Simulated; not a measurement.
# Pb4Ru8, PBEsol: a self-consistent calculation at fixed positions

Program: an electronic-structure code (development build), plane waves with its own PAW datasets. The cell is a known structure type with other elements put in, at an estimated volume. It was generated, and needn't be a real material.

## Input

Lengths are in Å, energies in eV and positions fractional. Keys for the starting density, mixing and convergence are left out.

```yaml
crystal:
  lattice:
    - [8.330698, 0.0, 0.0]
    - [0.0, 5.986657, 0.0]
    - [0.0, 0.0, 4.401954]
  atoms:
    - { symbol: Pb, position: [0.605, 0.713, 0.25] }
    - { symbol: Pb, position: [0.395, 0.287, 0.75] }
    - { symbol: Pb, position: [0.105, 0.787, 0.75] }
    - { symbol: Pb, position: [0.895, 0.213, 0.25] }
    - { symbol: Ru, position: [0.207, 0.029, 0.25] }
    - { symbol: Ru, position: [0.793, 0.971, 0.75] }
    - { symbol: Ru, position: [0.707, 0.471, 0.75] }
    - { symbol: Ru, position: [0.293, 0.529, 0.25] }
    - { symbol: Ru, position: [0.571, 0.163, 0.25] }
    - { symbol: Ru, position: [0.429, 0.837, 0.75] }
    - { symbol: Ru, position: [0.071, 0.337, 0.75] }
    - { symbol: Ru, position: [0.929, 0.663, 0.25] }
kpoints:
  mp_grid: { grid: [2, 3, 4], shift: [0.5, 0.5, 0.0] }
magnetization:
  spin_polarized: false
scf:
  occupations: { method: fermi_dirac }
  lower_state_search: "off"
hamiltonian:
  pseudopotentials: { kind: paw }
  xc: pbesol
basis:
  ecutwfc: 420
```

## Result

- Free energy: -93542.1579 eV per cell, -7795.1798 eV per atom (its zero depends on the PAW datasets)
- Energy extrapolated to zero smearing: -93541.8484 eV per cell
- Valence electrons: 184
- k-points at the start of the run: 6
- Spin: not polarised

Electrons near each atom are the smooth valence density's integral over a sphere (radii in Å: Pb 1.40, Ru 1.40). The spheres may overlap, only waves up to 11 Å⁻¹ are summed, and the values aren't ionic charges.

| Atom | Electrons |
|---|---|
| Pb 1 | 12.31 |
| Pb 2 | 12.31 |
| Pb 3 | 12.31 |
| Pb 4 | 12.31 |
| Ru 5 | 14.87 |
| Ru 6 | 14.87 |
| Ru 7 | 14.87 |
| Ru 8 | 14.87 |
| Ru 9 | 14.98 |
| Ru 10 | 14.98 |
| Ru 11 | 14.98 |
| Ru 12 | 14.98 |

Long-wave Fourier components of the smooth valence density, as its integral over the cell times exp(-iG·r), in electrons:

| h k l | d, Å | Re | Im |
|---|---|---|---|
| 1 1 0 | 4.862 | -3.01 | 0.00 |
| 1 -1 0 | 4.862 | -3.01 | 0.00 |
| 2 0 0 | 4.165 | -1.36 | 0.00 |
| 1 0 1 | 3.892 | -1.90 | 0.00 |
| 1 0 -1 | 3.892 | 1.90 | 0.00 |
| 2 1 0 | 3.419 | -0.72 | 0.00 |
| 2 -1 0 | 3.419 | 0.72 | 0.00 |
| 1 1 1 | 3.263 | 4.91 | 0.00 |
| 1 1 -1 | 3.263 | -4.91 | 0.00 |
| 1 -1 1 | 3.263 | -4.91 | 0.00 |
| 1 -1 -1 | 3.263 | 4.91 | 0.00 |
| 0 2 0 | 2.993 | -8.37 | 0.00 |
| 1 2 0 | 2.817 | 9.22 | 0.00 |
| 1 -2 0 | 2.817 | -9.22 | 0.00 |

This state isn't known to be the ground state.
